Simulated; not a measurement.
# P2CaZn2, PBE: a self-consistent calculation at fixed positions

Program: an electronic-structure code (development build), plane waves with its own PAW datasets. The cell is a slab in vacuum. It was generated, and needn't be a real material.

## Input

Lengths are in Å, energies in eV and positions fractional. Keys for the starting density, mixing and convergence are left out.

```yaml
crystal:
  lattice:
    - [4.069834, 0.0, 0.0]
    - [0.201203, -6.797657, 0.0]
    - [0.0, 0.0, 19.44629705]
  atoms:
    - { symbol: P, position: [0.911132, 0.264545, 0.56289879] }
    - { symbol: P, position: [0.433668, 0.757455, 0.49792362] }
    - { symbol: Ca, position: [0.905389, 0.990947, 0.43710121] }
    - { symbol: Zn, position: [0.929037, 0.646794, 0.55696888] }
    - { symbol: Zn, position: [0.425242, 0.378532, 0.49847188] }
kpoints:
  mp_grid: { grid: [5, 3, 1], shift: [0.0, 0.0, 0.0] }
magnetization:
  spin_polarized: false
scf:
  occupations: { method: fermi_dirac }
  lower_state_search: "off"
hamiltonian:
  pseudopotentials: { kind: paw }
  xc: pbe
efield:
  axis: 3
  dipole_correction: true
basis:
  ecutwfc: 420
```

## Result

- Free energy: -9965.9998 eV per cell, -1993.2000 eV per atom (its zero depends on the PAW datasets)
- Energy extrapolated to zero smearing: -9965.9690 eV per cell
- Valence electrons: 44
- k-points at the start of the run: 8
- Spin: not polarised

Electrons near each atom are the smooth valence density's integral over a sphere (radii in Å: P 1.39, Ca 1.40, Zn 1.40). The spheres may overlap, only waves up to 11 Å⁻¹ are summed, and the values aren't ionic charges.

| Atom | Electrons |
|---|---|
| P 1 | 4.22 |
| P 2 | 4.46 |
| Ca 3 | 8.39 |
| Zn 4 | 11.10 |
| Zn 5 | 11.13 |

Long-wave Fourier components of the smooth valence density, as its integral over the cell times exp(-iG·r), in electrons:

| h k l | d, Å | Re | Im |
|---|---|---|---|
| 0 0 1 | 19.446 | -41.5 | 2.20 |
| 0 0 2 | 9.723 | 34.6 | -3.99 |
| 0 1 0 | 6.798 | -6.34 | 1.64 |
| 0 0 3 | 6.482 | -25.2 | 5.05 |
| 0 1 1 | 6.417 | 5.29 | -6.81 |
| 0 1 -1 | 6.417 | 7.69 | 4.07 |
| 0 1 2 | 5.571 | -4.46 | 10.3 |
| 0 1 -2 | 5.571 | -9.26 | -9.22 |
| 0 0 4 | 4.862 | 15.3 | -5.26 |
| 0 1 3 | 4.691 | 3.74 | -11.3 |
| 0 1 -3 | 4.691 | 10.8 | 13.0 |
| 1 0 0 | 4.068 | 5.39 | 3.90 |
| 1 0 1 | 3.982 | -4.85 | -1.28 |
| 1 0 -1 | 3.982 | -3.58 | -5.14 |

This state isn't known to be the ground state.
